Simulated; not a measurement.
# Si2Ba2, RPBE with spin-orbit coupling: a self-consistent calculation at fixed positions

Program: an electronic-structure code (development build), plane waves with its own PAW datasets. The cell matches entry 1526652 of the Crystallography Open Database, at 0.966 times its volume per atom.

## Input

Lengths are in Å, energies in eV and positions fractional. Keys for the starting density, mixing and convergence are left out.

```yaml
crystal:
  lattice:
    - [2.44706901, 5.82581345, 0.0]
    - [2.44706901, -5.82581345, 0.0]
    - [0.0, 0.0, -3.97284199]
  atoms:
    - { symbol: Si, position: [0.558, 0.442, 0.25] }
    - { symbol: Si, position: [0.442, 0.558, 0.75] }
    - { symbol: Ba, position: [0.858, 0.142, 0.25] }
    - { symbol: Ba, position: [0.142, 0.858, 0.75] }
kpoints:
  mp_grid: { grid: [4, 4, 5], shift: [0.0, 0.0, 0.5] }
magnetization:
  noncollinear: true
  spin_orbit: true
scf:
  occupations: { method: fermi_dirac }
hamiltonian:
  pseudopotentials: { kind: paw_fr }
  xc: rpbe
basis:
  ecutwfc: 420
```

## Result

- Free energy: -13207.0929 eV per cell, -3301.7732 eV per atom (its zero depends on the PAW datasets)
- Energy extrapolated to zero smearing: -13207.0745 eV per cell
- Valence electrons: 28
- k-points at the start of the run: 21
- Spin: spinor wavefunctions, with every site's spin moment under 0.01 μB

Electrons near each atom are the smooth valence density's integral over a sphere (radii in Å: Si 1.40, Ba 1.40). The spheres may overlap, only waves up to 11 Å⁻¹ are summed, and the values aren't ionic charges.

| Atom | Electrons |
|---|---|
| Si 1 | 3.38 |
| Si 2 | 3.38 |
| Ba 3 | 7.45 |
| Ba 4 | 7.45 |

Long-wave Fourier components of the smooth valence density, as its integral over the cell times exp(-iG·r), in electrons:

| h k l | d, Å | Re | Im |
|---|---|---|---|
| 1 -1 0 | 5.826 | 1.47 | 0.00 |
| 0 1 0 | 4.512 | 3.05 | 0.00 |
| 1 0 0 | 4.512 | 3.05 | 0.00 |
| 1 -1 1 | 3.282 | 5.72 | 0.00 |
| 1 -1 -1 | 3.282 | -5.72 | 0.00 |
| 1 -2 0 | 3.042 | -7.25 | 0.00 |
| 2 -1 0 | 3.042 | -7.25 | 0.00 |
| 0 1 1 | 2.982 | -6.16 | 0.00 |
| 0 1 -1 | 2.982 | 6.16 | 0.00 |
| 1 0 1 | 2.982 | 6.16 | 0.00 |
| 1 0 -1 | 2.982 | -6.16 | 0.00 |
| 2 -2 0 | 2.913 | -5.95 | 0.00 |
| 1 1 0 | 2.447 | 4.92 | 0.00 |
| 1 -2 1 | 2.415 | 2.43 | 0.00 |

This state isn't known to be the ground state.
